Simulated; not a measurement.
# TeCu2Na2O6, a composed functional: a self-consistent calculation at fixed positions

Program: an electronic-structure code (development build), plane waves with its own PAW datasets. The cell is disordered. It was generated, and needn't be a real material.

## Input

Lengths are in Å, energies in eV and positions fractional. Keys for the starting density, mixing and convergence are left out.

```yaml
crystal:
  lattice:
    - [4.445463, 0.333052, -0.919309]
    - [0.501887, 5.750162, 0.201026]
    - [0.392703, 0.584081, 5.621865]
  atoms:
    - { symbol: Te, position: [0.859219, 0.242239, 0.919969] }
    - { symbol: Cu, position: [0.30064, 0.373726, 0.7086] }
    - { symbol: Cu, position: [0.19518, 0.431262, 0.233642] }
    - { symbol: Na, position: [0.528315, 0.962649, 0.198343] }
    - { symbol: Na, position: [0.857119, 0.747565, 0.812803] }
    - { symbol: O, position: [0.063459, 0.873139, 0.32278] }
    - { symbol: O, position: [0.328676, 0.905413, 0.565331] }
    - { symbol: O, position: [0.869972, 0.515785, 0.479529] }
    - { symbol: O, position: [0.229107, 0.006418, 0.814694] }
    - { symbol: O, position: [0.499981, 0.634214, 0.500151] }
    - { symbol: O, position: [0.674276, 0.297697, 0.374268] }
kpoints:
  mp_grid: { grid: [4, 3, 3], shift: [0.5, 0.5, 0.0] }
magnetization:
  spin_polarized: false
scf:
  occupations: { method: fermi_dirac, width: 0.041 }
  lower_state_search: "off"
hamiltonian:
  pseudopotentials: { kind: paw }
  xc: { exchange: { slater: 0.81, rpbe: 0.19 }, correlation: pbe }
basis:
  ecutwfc: 420
```

## Result

- Free energy: -26112.1111 eV per cell, -2373.8283 eV per atom (its zero depends on the PAW datasets)
- Energy extrapolated to zero smearing: -26112.0940 eV per cell
- Valence electrons: 108
- k-points at the start of the run: 18
- Spin: not polarised

Electrons near each atom are the smooth valence density's integral over a sphere (radii in Å: Te 1.40, Cu 1.40, Na 1.40, O 0.95). The spheres may overlap, only waves up to 11 Å⁻¹ are summed, and the values aren't ionic charges.

| Atom | Electrons |
|---|---|
| Te 1 | 14.10 |
| Cu 2 | 18.50 |
| Cu 3 | 18.25 |
| Na 4 | 8.50 |
| Na 5 | 8.36 |
| O 6 | 5.31 |
| O 7 | 5.33 |
| O 8 | 5.36 |
| O 9 | 5.49 |
| O 10 | 5.38 |
| O 11 | 5.32 |

Long-wave Fourier components of the smooth valence density, as its integral over the cell times exp(-iG·r), in electrons:

| h k l | d, Å | Re | Im |
|---|---|---|---|
| 0 1 0 | 5.631 | -16.4 | -17.1 |
| 0 0 1 | 5.544 | -5.37 | 3.27 |
| 1 0 0 | 4.449 | 4.41 | -18.0 |
| 0 1 1 | 4.324 | 14.1 | -8.14 |
| 1 1 0 | 3.825 | -12.5 | 9.15 |
| 1 0 -1 | 3.756 | 11.3 | 7.58 |
| 0 1 -1 | 3.660 | 6.17 | -10.4 |
| 1 0 1 | 3.241 | 9.63 | 8.48 |
| 1 -1 0 | 3.231 | 1.88 | 12.4 |
| 1 1 -1 | 3.173 | -5.38 | -2.09 |
| 1 1 1 | 3.124 | 2.40 | 4.19 |
| 1 -1 -1 | 3.078 | -14.7 | -10.1 |
| 0 2 0 | 2.816 | 5.26 | 31.6 |
| 0 0 2 | 2.772 | -25.6 | 6.66 |

This state isn't known to be the ground state.
